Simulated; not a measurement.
# Fe2F4, HSE06: a self-consistent calculation at fixed positions

Program: an electronic-structure code (development build), plane waves with its own PAW datasets. The cell is a known structure type with other elements put in, at an estimated volume. It was generated, and needn't be a real material.

## Input

Lengths are in Å, energies in eV and positions fractional. Keys for the starting density, mixing and convergence are left out.

```yaml
crystal:
  lattice:
    - [4.779786, 0.0, 0.0]
    - [0.0, 4.779786, 0.0]
    - [0.0, 0.0, 3.246838]
  atoms:
    - { symbol: Fe, position: [0.0, 0.0, 0.0], spin: 4.0 }
    - { symbol: Fe, position: [0.5, 0.5, 0.5], spin: -4.0 }
    - { symbol: F, position: [0.3053, 0.3053, 0.0] }
    - { symbol: F, position: [0.1947, 0.8053, 0.5] }
    - { symbol: F, position: [0.6947, 0.6947, 0.0] }
    - { symbol: F, position: [0.8053, 0.1947, 0.5] }
kpoints:
  mp_grid: { grid: [4, 4, 6], shift: [0, 0, 0] }
magnetization:
  spin_polarized: true
scf:
  occupations: { method: fermi_dirac }
hamiltonian:
  pseudopotentials: { kind: paw }
  xc: hse06
basis:
  ecutwfc: 420
```

## Result

- Free energy: -12194.6469 eV per cell, -2032.4412 eV per atom (its zero depends on the PAW datasets)
- Energy extrapolated to zero smearing: -12194.6469 eV per cell
- Valence electrons: 60
- k-points at the start of the run: 28
- Spin: collinear
- Total spin moment of the cell: about 0.0 μB

Electrons near each atom are the smooth valence density's integral over a sphere (radii in Å: Fe 1.40, F 0.96). The spheres may overlap, only waves up to 11 Å⁻¹ are summed, and the values aren't ionic charges. The spin moments are the program's own, from other spheres that don't overlap.

| Atom | Electrons | Spin moment, μB |
|---|---|---|
| Fe 1 | 15.28 | 3.50 |
| Fe 2 | 15.28 | -3.50 |
| F 3 | 6.78 | -0.02 |
| F 4 | 6.78 | 0.02 |
| F 5 | 6.78 | -0.02 |
| F 6 | 6.78 | 0.02 |

Long-wave Fourier components of the smooth valence density, as its integral over the cell times exp(-iG·r), in electrons:

| h k l | d, Å | Re | Im |
|---|---|---|---|
| 1 1 0 | 3.380 | 26.6 | 0.00 |
| 1 -1 0 | 3.380 | 26.6 | 0.00 |
| 0 1 1 | 2.686 | 14.2 | 0.00 |
| 0 1 -1 | 2.686 | 14.2 | 0.00 |
| 1 0 1 | 2.686 | 14.2 | 0.00 |
| 1 0 -1 | 2.686 | 14.2 | 0.00 |
| 0 2 0 | 2.390 | 5.16 | 0.00 |
| 2 0 0 | 2.390 | 5.16 | 0.00 |
| 1 1 1 | 2.341 | -16.4 | 0.00 |
| 1 1 -1 | 2.341 | -16.4 | 0.00 |
| 1 -1 1 | 2.341 | 16.4 | 0.00 |
| 1 -1 -1 | 2.341 | 16.4 | 0.00 |
| 1 2 0 | 2.138 | 10.6 | 0.00 |
| 1 -2 0 | 2.138 | -10.6 | 0.00 |

This state isn't known to be the ground state. A hybrid can settle in a wrong state on a partly filled d or f shell, so these values are doubtful.
